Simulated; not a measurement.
# Pt2NbO3, r2SCAN with spin-orbit coupling: a self-consistent calculation at fixed positions

Program: an electronic-structure code (development build), plane waves with its own PAW datasets. The cell is a known structure type with other elements put in, at an estimated volume. It was generated, and needn't be a real material.

## Input

Lengths are in Å, energies in eV and positions fractional. Keys for the starting density, mixing and convergence are left out.

```yaml
crystal:
  lattice:
    - [2.6827, 4.646571, 0.0]
    - [-2.6827, 4.646571, 0.0]
    - [0.0, 0.0, 3.607855]
  atoms:
    - { symbol: Pt, position: [0.3333, 0.3334, 0.5] }
    - { symbol: Pt, position: [0.6666, 0.6667, 0.5] }
    - { symbol: Nb, position: [0.0, 0.0, 0.0], spin: 1, spin_axis: [0.0, 0.0, 1.0] }
    - { symbol: O, position: [0.5, 0.5, 0.0] }
    - { symbol: O, position: [0.5, 0.0, 0.0] }
    - { symbol: O, position: [0.0, 0.5, 0.0] }
kpoints:
  mp_grid: { grid: [4, 4, 5], shift: [0.0, 0.0, 0.0] }
magnetization:
  noncollinear: true
  spin_orbit: true
scf:
  occupations: { method: cold, width: 0.2529 }
hamiltonian:
  pseudopotentials: { kind: paw_fr }
  xc: r2scan
basis:
  ecutwfc: 500
```

## Result

- Free energy: -31277.5358 eV per cell, -5212.9226 eV per atom (its zero depends on the PAW datasets)
- Energy extrapolated to zero smearing: -31277.5444 eV per cell
- Valence electrons: 67
- k-points at the start of the run: 30
- Spin: spinor wavefunctions
- Total spin moment of the cell: about (0.0, 0.0, 1.0) μB

Electrons near each atom are the smooth valence density's integral over a sphere (radii in Å: Pt 1.40, Nb 1.40, O 0.95). The spheres may overlap, only waves up to 11 Å⁻¹ are summed, and the values aren't ionic charges. The spin moments are the program's own, under a smooth weight round each atom that overlaps its neighbours', so an atom can show some of a neighbour's spin and they needn't add up to the total.

| Atom | Electrons | Spin moment (x, y, z), μB |
|---|---|---|
| Pt 1 | 16.57 | 0.00, 0.00, -0.16 |
| Pt 2 | 16.57 | 0.00, 0.00, -0.16 |
| Nb 3 | 10.62 | 0.00, 0.00, 1.09 |
| O 4 | 5.47 | 0.00, 0.00, -0.07 |
| O 5 | 5.47 | 0.00, 0.00, -0.07 |
| O 6 | 5.47 | 0.00, 0.00, -0.07 |

Long-wave Fourier components of the smooth valence density, as its integral over the cell times exp(-iG·r), in electrons:

| h k l | d, Å | Re | Im |
|---|---|---|---|
| 0 1 0 | 4.647 | -10.2 | 0.00 |
| 1 0 0 | 4.647 | -10.2 | 0.00 |
| 1 1 0 | 4.647 | -10.2 | 0.00 |
| 0 0 1 | 3.608 | -2.74 | 0.00 |
| 0 1 1 | 2.850 | 12.2 | 0.00 |
| 0 1 -1 | 2.850 | 12.2 | 0.00 |
| 1 0 1 | 2.850 | 12.2 | 0.00 |
| 1 0 -1 | 2.850 | 12.2 | 0.00 |
| 1 1 1 | 2.850 | 12.2 | 0.00 |
| 1 1 -1 | 2.850 | 12.2 | 0.00 |
| 1 -1 0 | 2.683 | 21.1 | 0.01 |
| 1 2 0 | 2.683 | 21.1 | -0.01 |
| 2 1 0 | 2.683 | 21.1 | 0.01 |
| 0 2 0 | 2.323 | 7.44 | 0.00 |

This state isn't known to be the ground state.
